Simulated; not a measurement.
# As2C2O3AlH7, a composed functional: a self-consistent calculation at fixed positions

Program: an electronic-structure code (development build), plane waves with its own PAW datasets. The system is an isolated atom, molecule or cluster in a periodic box.

## Input

Lengths are in Å, energies in eV and positions fractional. Keys for the starting density, mixing and convergence are left out.

```yaml
crystal:
  lattice:
    - [15.295226, 0.0, 0.0]
    - [0.0, 15.628539, 0.0]
    - [0.0, 0.0, 13.561306]
  atoms:
    - { symbol: As, position: [0.36069339, 0.504617542, 0.415599315] }
    - { symbol: As, position: [0.507371589, 0.551651758, 0.371117232] }
    - { symbol: C, position: [0.555663432, 0.551665544, 0.503835714] }
    - { symbol: O, position: [0.648900572, 0.572695648, 0.499637687] }
    - { symbol: O, position: [0.536950697, 0.479893899, 0.555113479] }
    - { symbol: Al, position: [0.606825806, 0.385483454, 0.519452223] }
    - { symbol: O, position: [0.678592843, 0.314552448, 0.476874801] }
    - { symbol: C, position: [0.510552698, 0.626354042, 0.563792013] }
    - { symbol: H, position: [0.376071838, 0.499365976, 0.51653916] }
    - { symbol: H, position: [0.321407157, 0.592373686, 0.41539535] }
    - { symbol: H, position: [0.487926215, 0.650263022, 0.362501609] }
    - { symbol: H, position: [0.669503037, 0.564978209, 0.566118352] }
    - { symbol: H, position: [0.520822162, 0.685447552, 0.530386845] }
    - { symbol: H, position: [0.540687606, 0.625675671, 0.637498391] }
    - { symbol: H, position: [0.445625421, 0.617967219, 0.565916467] }
kpoints:
  mp_grid: { grid: [1, 1, 1], shift: [0.0, 0.0, 0.0] }
magnetization:
  spin_polarized: false
scf:
  occupations: { method: fixed }
  lower_state_search: "off"
hamiltonian:
  pseudopotentials: { kind: paw }
  xc: { exchange: r2scan, correlation: pbesol }
basis:
  ecutwfc: 500
```

## Result

- Free energy: -12606.1994 eV per cell, -840.4133 eV per atom (its zero depends on the PAW datasets)
- Valence electrons: 66
- k-points at the start of the run: 1
- Spin: not polarised

Electrons near each atom are the smooth valence density's integral over a sphere (radii in Å: As 1.40, C 1.06, O 0.95, Al 1.40, H 0.66). The spheres may overlap, only waves up to 11 Å⁻¹ are summed, and the values aren't ionic charges.

| Atom | Electrons |
|---|---|
| As 1 | 14.53 |
| As 2 | 14.40 |
| C 3 | 4.87 |
| O 4 | 5.97 |
| O 5 | 5.94 |
| Al 6 | 2.82 |
| O 7 | 5.58 |
| C 8 | 4.76 |
| H 9 | 0.80 |
| H 10 | 0.72 |
| H 11 | 0.67 |
| H 12 | 1.07 |
| H 13 | 0.95 |
| H 14 | 0.87 |
| H 15 | 1.01 |

Long-wave Fourier components of the smooth valence density, as its integral over the cell times exp(-iG·r), in electrons:

| h k l | d, Å | Re | Im |
|---|---|---|---|
| 0 1 0 | 15.629 | -55.7 | 7.53 |
| 1 0 0 | 15.295 | -51.0 | 3.64 |
| 0 0 1 | 13.561 | -56.1 | -14.6 |
| 1 1 0 | 10.931 | 47.8 | -8.36 |
| 1 -1 0 | 10.931 | 40.1 | 10.2 |
| 0 1 1 | 10.243 | 48.6 | 8.68 |
| 0 1 -1 | 10.243 | 45.2 | -19.0 |
| 1 0 1 | 10.147 | 36.8 | 6.52 |
| 1 0 -1 | 10.147 | 48.2 | -15.9 |
| 1 1 1 | 8.511 | -36.1 | -4.70 |
| 1 1 -1 | 8.511 | -44.0 | 19.2 |
| 1 -1 1 | 8.511 | -24.8 | -16.4 |
| 1 -1 -1 | 8.511 | -40.6 | 3.09 |
| 0 2 0 | 7.814 | 34.2 | -16.8 |

This state isn't known to be the ground state.
